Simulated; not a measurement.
# LaPd2Ge2, r2SCAN: a self-consistent calculation at fixed positions

Program: an electronic-structure code (development build), plane waves with its own PAW datasets. The cell is a known structure type with other elements put in, then strained and with its atoms displaced. It was generated, and needn't be a real material.

## Input

Lengths are in Å, energies in eV and positions fractional. Keys for the starting density, mixing and convergence are left out.

```yaml
crystal:
  lattice:
    - [0.050972, 4.470014, 0.036065]
    - [4.435207, 0.050972, -0.160841]
    - [2.428548, 2.218907, -5.27081]
  atoms:
    - { symbol: La, position: [0.997389, 0.059701, 0.936169] }
    - { symbol: Pd, position: [0.737072, 0.249651, 0.492921] }
    - { symbol: Pd, position: [0.287675, 0.744782, 0.45477] }
    - { symbol: Ge, position: [0.359097, 0.445488, 0.214862] }
    - { symbol: Ge, position: [0.626947, 0.625512, 0.764709] }
kpoints:
  mp_grid: { grid: [4, 5, 4], shift: [0.0, 0.5, 0.5] }
magnetization:
  spin_polarized: false
scf:
  occupations: { method: fermi_dirac }
  lower_state_search: "off"
hamiltonian:
  pseudopotentials: { kind: paw }
  xc: r2scan
basis:
  ecutwfc: 500
```

## Result

- Free energy: -28845.6059 eV per cell, -5769.1212 eV per atom (its zero depends on the PAW datasets)
- Energy extrapolated to zero smearing: -28845.5645 eV per cell
- Valence electrons: 75
- k-points at the start of the run: 40
- Spin: not polarised

Electrons near each atom are the smooth valence density's integral over a sphere (radii in Å: La 1.40, Pd 1.40, Ge 1.40). The spheres may overlap, only waves up to 11 Å⁻¹ are summed, and the values aren't ionic charges.

| Atom | Electrons |
|---|---|
| La 1 | 8.14 |
| Pd 2 | 17.33 |
| Pd 3 | 17.34 |
| Ge 4 | 13.19 |
| Ge 5 | 13.14 |

Long-wave Fourier components of the smooth valence density, as its integral over the cell times exp(-iG·r), in electrons:

| h k l | d, Å | Re | Im |
|---|---|---|---|
| 0 0 1 | 5.198 | -19.6 | -1.83 |
| 0 1 1 | 4.182 | -4.81 | 3.21 |
| 1 0 0 | 4.131 | -13.4 | -0.17 |
| 1 0 1 | 4.080 | -12.2 | 0.50 |
| 0 1 0 | 3.970 | -13.3 | 1.99 |
| 1 1 1 | 3.183 | -0.11 | -4.69 |
| 1 -1 0 | 3.108 | -1.41 | 8.88 |
| 0 1 2 | 2.829 | 9.78 | -1.56 |
| 1 1 2 | 2.763 | 26.7 | 7.12 |
| 1 0 -1 | 2.762 | 20.6 | -2.94 |
| 1 -1 -1 | 2.744 | 21.2 | -5.83 |
| 1 0 2 | 2.716 | 11.1 | 4.06 |
| 1 1 0 | 2.668 | 26.6 | -2.86 |
| 0 1 -1 | 2.638 | 6.77 | -3.82 |

This state isn't known to be the ground state.
